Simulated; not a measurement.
# Bi2Fe2O6, PBE: a self-consistent calculation at fixed positions

Program: an electronic-structure code (development build), plane waves with its own PAW datasets. The cell matches entry 2102909 of the Crystallography Open Database, at 1.026 times its volume per atom.

## Input

Lengths are in Å, energies in eV and positions fractional. Keys for the starting density, mixing and convergence are left out.

```yaml
crystal:
  lattice:
    - [5.627715, 0.0, 0.0]
    - [-2.813858, 4.873744, 0.0]
    - [0.0, -3.24916, 4.663629]
  atoms:
    - { symbol: Bi, position: [0.0, 0.0, 0.0] }
    - { symbol: Bi, position: [0.5, 0.0, 0.5] }
    - { symbol: Fe, position: [0.22021, 0.44042, 0.66063] }
    - { symbol: Fe, position: [0.72021, 0.44042, 0.16063] }
    - { symbol: O, position: [0.39873, 0.92176, 0.85549] }
    - { symbol: O, position: [0.93373, 0.33246, 0.85549] }
    - { symbol: O, position: [0.52303, 0.45676, 0.85549] }
    - { symbol: O, position: [0.43373, 0.45676, 0.35549] }
    - { symbol: O, position: [0.02303, 0.92176, 0.35549] }
    - { symbol: O, position: [0.89873, 0.33246, 0.35549] }
kpoints:
  mp_grid: { grid: [4, 5, 4], shift: [0.5, 0.0, 0.0] }
magnetization:
  spin_polarized: false
scf:
  occupations: { method: fermi_dirac }
  lower_state_search: "off"
hamiltonian:
  pseudopotentials: { kind: paw }
  xc: pbe
basis:
  ecutwfc: 420
```

## Result

- Free energy: -37154.0063 eV per cell, -3715.4006 eV per atom (its zero depends on the PAW datasets)
- Energy extrapolated to zero smearing: -37153.8322 eV per cell
- Valence electrons: 98
- k-points at the start of the run: 40
- Spin: not polarised

Electrons near each atom are the smooth valence density's integral over a sphere (radii in Å: Bi 1.40, Fe 1.40, O 0.95). The spheres may overlap, only waves up to 11 Å⁻¹ are summed, and the values aren't ionic charges.

| Atom | Electrons |
|---|---|
| Bi 1 | 12.62 |
| Bi 2 | 12.62 |
| Fe 3 | 15.98 |
| Fe 4 | 15.98 |
| O 5 | 5.61 |
| O 6 | 5.61 |
| O 7 | 5.61 |
| O 8 | 5.61 |
| O 9 | 5.61 |
| O 10 | 5.61 |

Long-wave Fourier components of the smooth valence density, as its integral over the cell times exp(-iG·r), in electrons:

| h k l | d, Å | Re | Im |
|---|---|---|---|
| 1 -1 1 | 3.999 | -9.99 | -16.2 |
| 1 0 -1 | 3.999 | -9.99 | 16.2 |
| 0 1 0 | 3.999 | -9.99 | -16.2 |
| 0 1 -2 | 2.842 | 26.5 | -8.81 |
| 1 0 1 | 2.842 | 26.5 | 8.81 |
| 1 -1 -1 | 2.842 | 26.5 | -8.81 |
| 1 1 -1 | 2.814 | 26.9 | 0.00 |
| 2 -1 0 | 2.814 | 26.9 | 0.00 |
| 1 -2 1 | 2.814 | 26.9 | 0.00 |
| 2 -1 1 | 2.409 | -8.63 | 6.68 |
| 2 -1 -1 | 2.409 | 8.63 | 6.68 |
| 1 1 0 | 2.409 | 8.63 | -6.68 |
| 1 1 -2 | 2.409 | -8.63 | -6.68 |
| 1 -2 0 | 2.409 | -8.63 | -6.68 |

This state isn't known to be the ground state.
